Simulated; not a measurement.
# Y2Ge2C2, a composed functional: a self-consistent calculation at fixed positions

Program: an electronic-structure code (development build), plane waves with its own PAW datasets. The cell is a known structure type with other elements put in, at an estimated volume. It was generated, and needn't be a real material.

## Input

Lengths are in Å, energies in eV and positions fractional. Keys for the starting density, mixing and convergence are left out.

```yaml
crystal:
  lattice:
    - [3.877031, 0.0, 0.0]
    - [1.938516, -4.996569, 0.0]
    - [0.0, 0.0, -5.517858]
  atoms:
    - { symbol: "Y", position: [0.3099, 0.3802, 0.75] }
    - { symbol: "Y", position: [0.6901, 0.6198, 0.25] }
    - { symbol: Ge, position: [0.6058, 0.7884, 0.75] }
    - { symbol: Ge, position: [0.3942, 0.2116, 0.25] }
    - { symbol: C, position: [0.0, 0.0, 0.0] }
    - { symbol: C, position: [0.0, 0.0, 0.5] }
kpoints:
  mp_grid: { grid: [5, 4, 3], shift: [0.5, 0.0, 0.0] }
magnetization:
  spin_polarized: false
scf:
  occupations: { method: fermi_dirac }
  lower_state_search: "off"
hamiltonian:
  pseudopotentials: { kind: paw }
  xc: { exchange: r2scan, correlation: pbe }
basis:
  ecutwfc: 500
```

## Result

- Free energy: -16821.2818 eV per cell, -2803.5470 eV per atom (its zero depends on the PAW datasets)
- Energy extrapolated to zero smearing: -16821.2451 eV per cell
- Valence electrons: 58
- k-points at the start of the run: 22
- Spin: not polarised

Electrons near each atom are the smooth valence density's integral over a sphere (radii in Å: Y 1.40, Ge 1.40, C 1.06). The spheres may overlap, only waves up to 11 Å⁻¹ are summed, and the values aren't ionic charges.

| Atom | Electrons |
|---|---|
| Y 1 | 8.89 |
| Y 2 | 8.89 |
| Ge 3 | 13.04 |
| Ge 4 | 13.04 |
| C 5 | 3.18 |
| C 6 | 3.18 |

Long-wave Fourier components of the smooth valence density, as its integral over the cell times exp(-iG·r), in electrons:

| h k l | d, Å | Re | Im |
|---|---|---|---|
| 0 1 0 | 4.997 | 0.61 | 0.00 |
| 0 1 1 | 3.704 | -12.0 | 0.00 |
| 0 1 -1 | 3.704 | 12.0 | 0.00 |
| 1 0 0 | 3.615 | -16.0 | 0.00 |
| 1 1 0 | 3.615 | -16.0 | 0.00 |
| 1 0 1 | 3.024 | -2.37 | 0.00 |
| 1 0 -1 | 3.024 | 2.37 | 0.00 |
| 1 1 1 | 3.024 | 2.37 | 0.00 |
| 1 1 -1 | 3.024 | -2.37 | 0.00 |
| 0 0 2 | 2.759 | -23.6 | 0.00 |
| 1 2 0 | 2.527 | 18.4 | 0.00 |
| 1 -1 0 | 2.527 | 18.4 | 0.00 |
| 0 2 0 | 2.498 | -11.3 | 0.00 |
| 0 1 2 | 2.415 | 5.00 | 0.00 |

This state isn't known to be the ground state.
